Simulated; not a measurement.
# S8Tl4Au2P2, a composed functional: a self-consistent calculation at fixed positions

Program: an electronic-structure code (development build), plane waves with its own PAW datasets. The cell is strained, with displaced atoms. It was generated, and needn't be a real material.

## Input

Lengths are in Å, energies in eV and positions fractional. Keys for the starting density, mixing and convergence are left out.

```yaml
crystal:
  lattice:
    - [6.257052, 0.086931, 0.10434]
    - [0.089758, 6.349862, -0.098748]
    - [-0.448238, -0.144102, 8.969175]
  atoms:
    - { symbol: S, position: [0.878984, 0.502712, 0.258667] }
    - { symbol: S, position: [0.118004, 0.972656, 0.768793] }
    - { symbol: S, position: [0.108663, 0.504422, 0.753885] }
    - { symbol: S, position: [0.87984, 0.013262, 0.209389] }
    - { symbol: Tl, position: [0.444243, 0.241601, 0.149972] }
    - { symbol: Tl, position: [0.575378, 0.756125, 0.84817] }
    - { symbol: S, position: [0.299938, 0.249129, 0.509149] }
    - { symbol: S, position: [0.670995, 0.736998, 0.478067] }
    - { symbol: Au, position: [0.019035, 0.502971, 0.003584] }
    - { symbol: Au, position: [0.017956, 0.999705, 0.987532] }
    - { symbol: P, position: [0.296657, 0.213561, 0.708166] }
    - { symbol: P, position: [0.69374, 0.778589, 0.276556] }
    - { symbol: Tl, position: [0.784646, 0.259948, 0.543375] }
    - { symbol: Tl, position: [0.206876, 0.734197, 0.437887] }
    - { symbol: S, position: [0.526705, 0.274451, 0.845578] }
    - { symbol: S, position: [0.457047, 0.750735, 0.155419] }
kpoints:
  mp_grid: { grid: [3, 3, 2], shift: [0.0, 0.0, 0.0] }
magnetization:
  spin_polarized: false
scf:
  occupations: { method: fermi_dirac, width: 0.1362 }
  lower_state_search: "off"
hamiltonian:
  pseudopotentials: { kind: paw }
  xc: { exchange: r2scan, correlation: pbe }
basis:
  ecutwfc: 500
```

## Result

- Free energy: -80918.7314 eV per cell, -5057.4207 eV per atom (its zero depends on the PAW datasets)
- Energy extrapolated to zero smearing: -80918.7279 eV per cell
- Valence electrons: 148
- k-points at the start of the run: 10
- Spin: not polarised

Electrons near each atom are the smooth valence density's integral over a sphere (radii in Å: S 1.32, Tl 1.40, Au 1.40, P 1.39). The spheres may overlap, only waves up to 11 Å⁻¹ are summed, and the values aren't ionic charges.

| Atom | Electrons |
|---|---|
| S 1 | 5.54 |
| S 2 | 5.92 |
| S 3 | 5.50 |
| S 4 | 5.74 |
| Tl 5 | 11.18 |
| Tl 6 | 11.16 |
| S 7 | 5.77 |
| S 8 | 5.74 |
| Au 9 | 17.86 |
| Au 10 | 18.25 |
| P 11 | 6.19 |
| P 12 | 6.42 |
| Tl 13 | 11.18 |
| Tl 14 | 11.20 |
| S 15 | 5.67 |
| S 16 | 5.80 |

Long-wave Fourier components of the smooth valence density, as the integral over the cell of the density times exp(-iG·r), in electrons:

| h k l | d, Å | Re | Im |
|---|---|---|---|
| 0 0 1 | 8.972 | 22.3 | -0.62 |
| 0 1 0 | 6.346 | -0.52 | 1.06 |
| 1 0 0 | 6.253 | 17.5 | -3.11 |
| 0 1 -1 | 5.259 | -0.47 | -0.40 |
| 1 0 -1 | 5.210 | 11.6 | -4.50 |
| 0 1 1 | 5.106 | 7.22 | 2.30 |
| 1 0 1 | 5.053 | 20.7 | -1.42 |
| 1 1 0 | 4.515 | -0.89 | 0.53 |
| 0 0 2 | 4.486 | 22.4 | 3.14 |
| 1 -1 0 | 4.396 | -1.35 | -1.13 |
| 1 1 -1 | 4.109 | -17.4 | 1.16 |
| 1 1 1 | 3.961 | -2.99 | 2.05 |
| 1 -1 -1 | 3.949 | 16.9 | -3.46 |
| 1 -1 1 | 3.946 | 7.83 | 3.16 |

This state isn't known to be the ground state.
